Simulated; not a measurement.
# AgTiS2, r2SCAN +U: a self-consistent calculation at fixed positions

Program: an electronic-structure code (development build), plane waves with its own PAW datasets. The cell is a known structure type with other elements put in, at an estimated volume. It was generated, and needn't be a real material.

## Input

Lengths are in Å, energies in eV and positions fractional. Keys for the starting density, mixing and convergence are left out.

```yaml
crystal:
  lattice:
    - [3.54078505, 0.0, 0.0]
    - [-1.77039252, 3.06641063, 0.0]
    - [0.0, 0.0, 6.91970458]
  atoms:
    - { symbol: Ag, position: [0.3333, 0.6667, 0.545] }
    - { symbol: Ti, position: [0.0, 0.0, 0.0] }
    - { symbol: S, position: [0.3333, 0.6667, 0.186] }
    - { symbol: S, position: [0.6667, 0.3333, 0.814] }
kpoints:
  mp_grid: { grid: [6, 6, 3], shift: [0.0, 0.0, 0.0] }
magnetization:
  spin_polarized: false
scf:
  occupations: { method: fermi_dirac }
  lower_state_search: "off"
hamiltonian:
  pseudopotentials: { kind: paw }
  xc: r2scan
  hubbard:
    projectors: all-electron-ortho-atomic
    sites: [{ species: Ti, l: d, u: 4.96, j: 0.46 }]
basis:
  ecutwfc: 500
```

## Result

- Free energy: -11919.5048 eV per cell, -2979.8762 eV per atom (its zero depends on the PAW datasets)
- Energy extrapolated to zero smearing: -11919.4661 eV per cell
- Valence electrons: 43
- k-points at the start of the run: 34
- Spin: not polarised

Electrons near each atom are the smooth valence density's integral over a sphere (radii in Å: Ag 1.40, Ti 1.40, S 1.32). The spheres may overlap, only waves up to 11 Å⁻¹ are summed, and the values aren't ionic charges.

| Atom | Electrons |
|---|---|
| Ag 1 | 17.94 |
| Ti 2 | 11.05 |
| S 3 | 5.56 |
| S 4 | 5.59 |

Eigenvalues of the Hubbard occupation matrices (for one spin):

- Ti 2 3d: 0.11 0.23 0.23 0.36 0.36

Long-wave Fourier components of the smooth valence density, as its integral over the cell times exp(-iG·r), in electrons:

| h k l | d, Å | Re | Im |
|---|---|---|---|
| 0 0 1 | 6.920 | -2.05 | 4.82 |
| 0 0 2 | 3.460 | 15.1 | -7.41 |
| 0 1 0 | 3.066 | -1.88 | 11.1 |
| 1 0 0 | 3.066 | -1.88 | -11.1 |
| 1 -1 0 | 3.066 | -1.89 | 11.1 |
| 0 1 1 | 2.804 | 12.5 | -11.7 |
| 0 1 -1 | 2.804 | 10.8 | -8.32 |
| 1 0 1 | 2.804 | 10.8 | 8.32 |
| 1 0 -1 | 2.804 | 12.5 | 11.7 |
| 1 -1 1 | 2.804 | 12.5 | -11.7 |
| 1 -1 -1 | 2.804 | 10.8 | -8.32 |
| 0 0 3 | 2.307 | -3.77 | 7.51 |
| 0 1 2 | 2.295 | 8.79 | 10.0 |
| 0 1 -2 | 2.295 | -4.09 | 4.65 |

A later search on this cell and these settings reached a state 12 meV per atom lower, so the state above isn't the ground state.
